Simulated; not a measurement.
# CuFeF2, a composed functional: a self-consistent calculation at fixed positions

Program: an electronic-structure code (development build), plane waves with its own PAW datasets. The cell is a known structure type with other elements put in, then strained and with its atoms displaced. It was generated, and needn't be a real material.

## Input

Lengths are in Å, energies in eV and positions fractional. Keys for the starting density, mixing and convergence are left out.

```yaml
crystal:
  lattice:
    - [0.835501, -3.017935, -0.054355]
    - [0.053049, 1.578867, -2.782725]
    - [5.703314, 3.034809, -0.057442]
  atoms:
    - { symbol: Cu, position: [0.090795, 0.047926, 0.003059] }
    - { symbol: Fe, position: [0.501825, 0.469684, 0.505222] }
    - { symbol: F, position: [0.075844, 0.826594, 0.327293] }
    - { symbol: F, position: [0.863208, 0.088035, 0.697714] }
kpoints:
  mp_grid: { grid: [6, 6, 3], shift: [0.0, 0.0, 0.0] }
magnetization:
  spin_polarized: false
scf:
  occupations: { method: fermi_dirac, width: 0.105 }
  lower_state_search: "off"
hamiltonian:
  pseudopotentials: { kind: paw }
  xc: { exchange: { b88: 0.46, rpw86: 0.54 }, correlation: vwn5 }
basis:
  ecutwfc: 420
```

## Result

- Free energy: -12844.0908 eV per cell, -3211.0227 eV per atom (its zero depends on the PAW datasets)
- Energy extrapolated to zero smearing: -12844.0299 eV per cell
- Valence electrons: 49
- k-points at the start of the run: 56
- Spin: not polarised

Electrons near each atom are the smooth valence density's integral over a sphere (radii in Å: Cu 1.40, Fe 1.40, F 0.96). The spheres may overlap, only waves up to 11 Å⁻¹ are summed, and the values aren't ionic charges.

| Atom | Electrons |
|---|---|
| Cu 1 | 18.38 |
| Fe 2 | 15.36 |
| F 3 | 6.72 |
| F 4 | 6.72 |

Long-wave Fourier components of the smooth valence density, as its integral over the cell times exp(-iG·r), in electrons:

| h k l | d, Å | Re | Im |
|---|---|---|---|
| 0 0 1 | 6.205 | -2.06 | 0.55 |
| 0 0 2 | 3.103 | 19.0 | -0.14 |
| 0 1 0 | 2.802 | 9.51 | -4.37 |
| 1 0 0 | 2.768 | 8.86 | -5.87 |
| 0 1 1 | 2.744 | 28.1 | -1.90 |
| 1 -1 -1 | 2.671 | 11.8 | -1.57 |
| 1 0 -1 | 2.646 | 24.8 | -6.26 |
| 1 -1 0 | 2.596 | 24.2 | -5.78 |
| 1 0 1 | 2.424 | 12.6 | -8.68 |
| 0 1 -1 | 2.398 | 13.8 | -4.45 |
| 1 -1 -2 | 2.332 | 14.9 | -4.84 |
| 0 1 2 | 2.293 | -6.62 | -6.42 |
| 1 0 -2 | 2.198 | -6.81 | -9.71 |
| 1 -1 1 | 2.189 | -5.41 | -0.06 |

This state isn't known to be the ground state.
